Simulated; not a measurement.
# Br4Zn8N4, r2SCAN: a self-consistent calculation at fixed positions

Program: an electronic-structure code (development build), plane waves with its own PAW datasets. The cell is disordered. It was generated, and needn't be a real material.

## Input

Lengths are in Å, energies in eV and positions fractional. Keys for the starting density, mixing and convergence are left out.

```yaml
crystal:
  lattice:
    - [6.115954, 0.052328, -0.387713]
    - [0.450252, 7.484395, 0.459712]
    - [-0.343352, 0.088219, 7.137901]
  atoms:
    - { symbol: Br, position: [0.397063, 0.908632, 0.209673] }
    - { symbol: Br, position: [0.056628, 0.151941, 0.895368] }
    - { symbol: Br, position: [0.597195, 0.115325, 0.930398] }
    - { symbol: Br, position: [0.114317, 0.197688, 0.310607] }
    - { symbol: Zn, position: [0.862774, 0.88484, 0.339444] }
    - { symbol: Zn, position: [0.580505, 0.281207, 0.369431] }
    - { symbol: Zn, position: [0.915242, 0.791561, 0.961892] }
    - { symbol: Zn, position: [0.400279, 0.654852, 0.924229] }
    - { symbol: Zn, position: [0.121348, 0.46973, 0.656195] }
    - { symbol: Zn, position: [0.687431, 0.656218, 0.625199] }
    - { symbol: Zn, position: [0.193276, 0.573921, 0.26723] }
    - { symbol: Zn, position: [0.801599, 0.429971, 0.057078] }
    - { symbol: "N", position: [0.333169, 0.341307, 0.056851] }
    - { symbol: "N", position: [0.345552, 0.177985, 0.626665] }
    - { symbol: "N", position: [0.050794, 0.916339, 0.664522] }
    - { symbol: "N", position: [0.296774, 0.783273, 0.522694] }
kpoints:
  mp_grid: { grid: [3, 3, 3], shift: [0.0, 0.0, 0.5] }
magnetization:
  spin_polarized: false
scf:
  occupations: { method: fermi_dirac, width: 0.1276 }
  lower_state_search: "off"
hamiltonian:
  pseudopotentials: { kind: paw }
  xc: r2scan
basis:
  ecutwfc: 500
```

## Result

- Free energy: -39295.0964 eV per cell, -2455.9435 eV per atom (its zero depends on the PAW datasets)
- Energy extrapolated to zero smearing: -39294.8930 eV per cell
- Valence electrons: 144
- k-points at the start of the run: 14
- Spin: not polarised

Electrons near each atom are the smooth valence density's integral over a sphere (radii in Å: Br 1.40, Zn 1.40, N 1.02). The spheres may overlap, only waves up to 11 Å⁻¹ are summed, and the values aren't ionic charges.

| Atom | Electrons |
|---|---|
| Br 1 | 6.00 |
| Br 2 | 5.98 |
| Br 3 | 5.96 |
| Br 4 | 6.01 |
| Zn 5 | 10.82 |
| Zn 6 | 10.77 |
| Zn 7 | 10.88 |
| Zn 8 | 10.81 |
| Zn 9 | 10.76 |
| Zn 10 | 10.80 |
| Zn 11 | 10.86 |
| Zn 12 | 10.83 |
| N 13 | 4.31 |
| N 14 | 4.21 |
| N 15 | 4.23 |
| N 16 | 4.26 |

Long-wave Fourier components of the smooth valence density, as its integral over the cell times exp(-iG·r), in electrons:

| h k l | d, Å | Re | Im |
|---|---|---|---|
| 0 1 0 | 7.473 | -14.7 | 11.2 |
| 0 0 1 | 7.081 | 5.77 | -6.21 |
| 1 0 0 | 6.074 | 7.53 | -4.16 |
| 0 1 1 | 5.354 | -11.6 | -2.91 |
| 0 1 -1 | 4.950 | 4.36 | 4.77 |
| 1 0 -1 | 4.900 | -0.15 | 3.36 |
| 1 1 0 | 4.891 | -0.46 | 15.5 |
| 1 -1 0 | 4.554 | 6.98 | -1.60 |
| 1 0 1 | 4.367 | 3.38 | 6.32 |
| 1 1 -1 | 4.106 | -7.54 | 2.13 |
| 1 -1 -1 | 4.089 | -0.15 | -7.99 |
| 1 1 1 | 3.947 | 20.1 | -13.7 |
| 0 2 0 | 3.737 | -10.2 | 2.30 |
| 1 -1 1 | 3.615 | -7.64 | 10.7 |

This state isn't known to be the ground state.
